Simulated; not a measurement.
# IrTlS2, PBE: a self-consistent calculation at fixed positions

Program: an electronic-structure code (development build), plane waves with its own PAW datasets. The cell is a known structure type with other elements put in, at an estimated volume. It was generated, and needn't be a real material.

## Input

Lengths are in Å, energies in eV and positions fractional. Keys for the starting density, mixing and convergence are left out.

```yaml
crystal:
  lattice:
    - [0.0, -1.88239134, 3.12497798]
    - [0.90108468, -1.6527127, -3.12497798]
    - [7.38492257, 0.0, 0.0]
  atoms:
    - { symbol: Ir, position: [0.5, 0.0, 0.5], spin: 1, spin_axis: [1.0, 0.0, 0.0] }
    - { symbol: Tl, position: [0.0, 0.0, 0.0] }
    - { symbol: S, position: [0.77, 0.54, 0.69] }
    - { symbol: S, position: [0.23, 0.46, 0.31] }
kpoints:
  mp_grid: { grid: [6, 6, 3], shift: [0.0, 0.0, 0.0] }
magnetization:
  noncollinear: true
  spin_orbit: false
  spin_spiral: { q: [0.5, 0.0, 0.0] }
scf:
  occupations: { method: fermi_dirac }
hamiltonian:
  pseudopotentials: { kind: paw }
  xc: pbe
basis:
  ecutwfc: 420
```

## Result

- Free energy: -25184.4210 eV per cell, -6296.1052 eV per atom (its zero depends on the PAW datasets)
- Energy extrapolated to zero smearing: -25184.4044 eV per cell
- Valence electrons: 42
- k-points at the start of the run: 56
- Spin: spinor wavefunctions, with every site's spin moment under 0.01 μB

Electrons near each atom are the smooth valence density's integral over a sphere (radii in Å: Ir 1.40, Tl 1.40, S 1.32). The spheres may overlap, only waves up to 11 Å⁻¹ are summed, and the values aren't ionic charges.

| Atom | Electrons |
|---|---|
| Ir 1 | 15.88 |
| Tl 2 | 11.20 |
| S 3 | 5.35 |
| S 4 | 5.35 |

Long-wave Fourier components of the smooth valence density, as its integral over the cell times exp(-iG·r), in electrons:

| h k l | d, Å | Re | Im |
|---|---|---|---|
| 0 0 1 | 7.078 | -7.79 | 0.00 |
| 0 0 2 | 3.539 | 14.6 | 0.00 |
| 1 -1 0 | 3.125 | -2.42 | 0.00 |
| 0 1 1 | 3.125 | -2.42 | 0.00 |
| 1 0 0 | 3.125 | -2.42 | 0.00 |
| 1 -1 -1 | 3.028 | 11.9 | 0.00 |
| 0 1 0 | 3.028 | 11.9 | 0.00 |
| 1 0 1 | 3.028 | 11.9 | 0.00 |
| 1 -1 1 | 2.715 | 18.8 | 0.00 |
| 0 1 2 | 2.715 | 18.8 | 0.00 |
| 1 0 -1 | 2.715 | 18.8 | 0.00 |
| 1 -1 -2 | 2.535 | -0.47 | 0.00 |
| 0 1 -1 | 2.535 | -0.47 | 0.00 |
| 1 0 2 | 2.535 | -0.47 | 0.00 |

This state isn't known to be the ground state.
